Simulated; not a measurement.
# B2Ru3, r2SCAN +U: a self-consistent calculation at fixed positions

Program: an electronic-structure code (development build), plane waves with its own PAW datasets. The cell is a crystal's, with a point defect. It was generated, and needn't be a real material.

## Input

Lengths are in Å, energies in eV and positions fractional. Keys for the starting density, mixing and convergence are left out.

```yaml
crystal:
  lattice:
    - [2.951466, 4.729542, 0.197875]
    - [-2.737758, 4.606158, 0.123832]
    - [0.03971, 0.099613, 2.978177]
  atoms:
    - { symbol: B, position: [0.3266, 0.341134, 0.011854] }
    - { symbol: B, position: [0.668489, 0.648831, 0.049595] }
    - { symbol: Ru, position: [0.492394, 0.477801, 0.496414] }
    - { symbol: Ru, position: [0.511099, 0.995015, 0.516895] }
    - { symbol: Ru, position: [0.996355, 0.530894, 0.512683] }
kpoints:
  mp_grid: { grid: [4, 4, 6], shift: [0.0, 0.5, 0.5] }
magnetization:
  spin_polarized: false
scf:
  occupations: { method: cold, width: 0.0341 }
  lower_state_search: "off"
hamiltonian:
  pseudopotentials: { kind: paw }
  xc: r2scan
  hubbard:
    projectors: all-electron-ortho-atomic
    sites: [{ species: Ru, l: d, u_eff: 2.77 }]
basis:
  ecutwfc: 500
```

## Result

- Free energy: -17973.6642 eV per cell, -3594.7328 eV per atom (its zero depends on the PAW datasets)
- Energy extrapolated to zero smearing: -17973.6644 eV per cell
- Valence electrons: 54
- k-points at the start of the run: 48
- Spin: not polarised

Electrons near each atom are the smooth valence density's integral over a sphere (radii in Å: B 1.15, Ru 1.40). The spheres may overlap, only waves up to 11 Å⁻¹ are summed, and the values aren't ionic charges.

| Atom | Electrons |
|---|---|
| B 1 | 3.21 |
| B 2 | 3.06 |
| Ru 3 | 15.60 |
| Ru 4 | 15.30 |
| Ru 5 | 15.27 |

Eigenvalues of the Hubbard occupation matrices (for one spin):

- Ru 3 4d: 0.56 0.73 0.73 0.78 0.82
- Ru 4 4d: 0.48 0.73 0.76 0.77 0.86
- Ru 5 4d: 0.61 0.65 0.72 0.75 0.87

Long-wave Fourier components of the smooth valence density, as its integral over the cell times exp(-iG·r), in electrons:

| h k l | d, Å | Re | Im |
|---|---|---|---|
| 1 0 0 | 4.948 | -15.1 | 0.54 |
| 0 1 0 | 4.761 | -14.9 | 0.99 |
| 1 1 0 | 4.657 | -14.6 | 4.96 |
| 0 0 1 | 2.972 | -25.9 | 1.00 |
| 1 -1 0 | 2.842 | -6.51 | -1.86 |
| 2 1 0 | 2.776 | -6.30 | -1.72 |
| 1 2 0 | 2.676 | -6.61 | -5.65 |
| 1 0 1 | 2.614 | 7.48 | -0.27 |
| 1 1 1 | 2.585 | 7.01 | -4.85 |
| 0 1 1 | 2.537 | 6.91 | -0.13 |
| 0 1 -1 | 2.506 | 6.79 | -1.38 |
| 1 0 -1 | 2.487 | 6.82 | -0.59 |
| 2 0 0 | 2.474 | 22.5 | 0.03 |
| 1 1 -1 | 2.433 | 7.22 | -1.64 |

This state isn't known to be the ground state.
